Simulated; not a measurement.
# TlLi2F6, r2SCAN: a self-consistent calculation at fixed positions

Program: an electronic-structure code (development build), plane waves with its own PAW datasets. The cell is a known structure type with other elements put in, at an estimated volume. It was generated, and needn't be a real material.

## Input

Lengths are in Å, energies in eV and positions fractional. Keys for the starting density, mixing and convergence are left out.

```yaml
crystal:
  lattice:
    - [2.531568, 4.384801, 0.0]
    - [-2.531568, 4.384801, 0.0]
    - [0.0, 0.0, 4.727378]
  atoms:
    - { symbol: Tl, position: [0.0, 0.0, 0.0] }
    - { symbol: Li, position: [0.3333, 0.3334, 0.5] }
    - { symbol: Li, position: [0.6667, 0.6666, 0.5] }
    - { symbol: F, position: [0.0, 0.3278, 0.2554] }
    - { symbol: F, position: [0.6722, 0.0, 0.2554] }
    - { symbol: F, position: [0.3278, 0.6722, 0.2554] }
    - { symbol: F, position: [0.6722, 0.3278, 0.7446] }
    - { symbol: F, position: [0.3278, 0.0, 0.7446] }
    - { symbol: F, position: [0.0, 0.6722, 0.7446] }
kpoints:
  mp_grid: { grid: [4, 4, 4], shift: [0.0, 0.0, 0.5] }
magnetization:
  spin_polarized: false
scf:
  occupations: { method: fermi_dirac }
  lower_state_search: "off"
hamiltonian:
  pseudopotentials: { kind: paw }
  xc: r2scan
basis:
  ecutwfc: 500
```

## Result

- Free energy: -16729.6727 eV per cell, -1858.8525 eV per atom (its zero depends on the PAW datasets)
- Energy extrapolated to zero smearing: -16729.5747 eV per cell
- Valence electrons: 61
- k-points at the start of the run: 20
- Spin: not polarised

Electrons near each atom are the smooth valence density's integral over a sphere (radii in Å: Tl 1.40, Li 1.40, F 0.96). The spheres may overlap, only waves up to 11 Å⁻¹ are summed, and the values aren't ionic charges.

| Atom | Electrons |
|---|---|
| Tl 1 | 11.59 |
| Li 2 | 3.21 |
| Li 3 | 3.21 |
| F 4 | 6.70 |
| F 5 | 6.71 |
| F 6 | 6.70 |
| F 7 | 6.70 |
| F 8 | 6.71 |
| F 9 | 6.70 |

Long-wave Fourier components of the smooth valence density, as its integral over the cell times exp(-iG·r), in electrons:

| h k l | d, Å | Re | Im |
|---|---|---|---|
| 0 0 1 | 4.727 | 3.71 | 0.00 |
| 0 1 0 | 4.385 | 7.66 | 0.00 |
| 1 0 0 | 4.385 | 7.66 | 0.00 |
| 1 1 0 | 4.385 | 7.66 | 0.00 |
| 0 1 1 | 3.215 | 9.08 | 0.00 |
| 0 1 -1 | 3.215 | 9.08 | 0.00 |
| 1 0 1 | 3.215 | 9.07 | 0.00 |
| 1 0 -1 | 3.215 | 9.07 | 0.00 |
| 1 1 1 | 3.215 | 9.07 | 0.00 |
| 1 1 -1 | 3.215 | 9.07 | 0.00 |
| 1 2 0 | 2.532 | -5.71 | 0.00 |
| 1 -1 0 | 2.532 | -5.71 | 0.00 |
| 2 1 0 | 2.532 | -5.71 | 0.00 |
| 0 0 2 | 2.364 | -19.5 | 0.00 |

This state isn't known to be the ground state.
